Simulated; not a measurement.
# CrCl2, PBE0: a self-consistent calculation at fixed positions

Program: an electronic-structure code (development build), plane waves with its own PAW datasets. The cell is a known structure type with other elements put in, at an estimated volume. It was generated, and needn't be a real material.

## Input

Lengths are in Å, energies in eV and positions fractional. Keys for the starting density, mixing and convergence are left out.

```yaml
crystal:
  lattice:
    - [3.608715, 0.0, 0.0]
    - [-1.804358, 3.125241, 0.0]
    - [-1.804358, 1.041744, 5.877067]
  atoms:
    - { symbol: Cr, position: [0.0, 0.0, 0.0], spin: 3.0 }
    - { symbol: Cl, position: [0.58913, 0.41087, 0.7674] }
    - { symbol: Cl, position: [0.41087, 0.58913, 0.2326] }
kpoints:
  mp_grid: { grid: [6, 6, 3], shift: [0, 0, 0] }
magnetization:
  spin_polarized: true
scf:
  occupations: { method: fermi_dirac }
hamiltonian:
  pseudopotentials: { kind: paw }
  xc: pbe0
basis:
  ecutwfc: 420
```

## Result

- Free energy: -5541.4907 eV per cell, -1847.1636 eV per atom (its zero depends on the PAW datasets)
- Energy extrapolated to zero smearing: -5541.4907 eV per cell
- Valence electrons: 28
- k-points at the start of the run: 34
- Spin: collinear
- Total spin moment of the cell: about 4.0 μB

Electrons near each atom are the smooth valence density's integral over a sphere (radii in Å: Cr 1.40, Cl 1.28). The spheres may overlap, only waves up to 11 Å⁻¹ are summed, and the values aren't ionic charges. The spin moments are the program's own, from other spheres that don't overlap.

| Atom | Electrons | Spin moment, μB |
|---|---|---|
| Cr 1 | 13.00 | 3.52 |
| Cl 2 | 6.31 | 0.03 |
| Cl 3 | 6.31 | 0.03 |

Long-wave Fourier components of the smooth valence density, as the integral over the cell of the density times exp(-iG·r), in electrons:

| h k l | d, Å | Re | Im |
|---|---|---|---|
| 0 0 1 | 5.877 | 13.5 | 0.00 |
| 1 -1 -1 | 3.077 | 3.31 | 0.00 |
| 0 1 0 | 3.077 | 3.32 | 0.00 |
| 1 0 0 | 3.077 | 3.32 | 0.00 |
| 0 1 1 | 2.946 | 12.2 | 0.00 |
| 1 0 -1 | 2.946 | 12.2 | 0.00 |
| 1 -1 0 | 2.946 | 12.3 | 0.00 |
| 0 0 2 | 2.938 | 2.64 | 0.00 |
| 1 -1 -2 | 2.549 | 4.97 | 0.00 |
| 0 1 -1 | 2.549 | 4.99 | 0.00 |
| 1 0 1 | 2.549 | 4.99 | 0.00 |
| 0 1 2 | 2.339 | 12.0 | 0.00 |
| 1 0 -2 | 2.339 | 12.0 | 0.00 |
| 1 -1 1 | 2.339 | 12.1 | 0.00 |

This state isn't known to be the ground state.
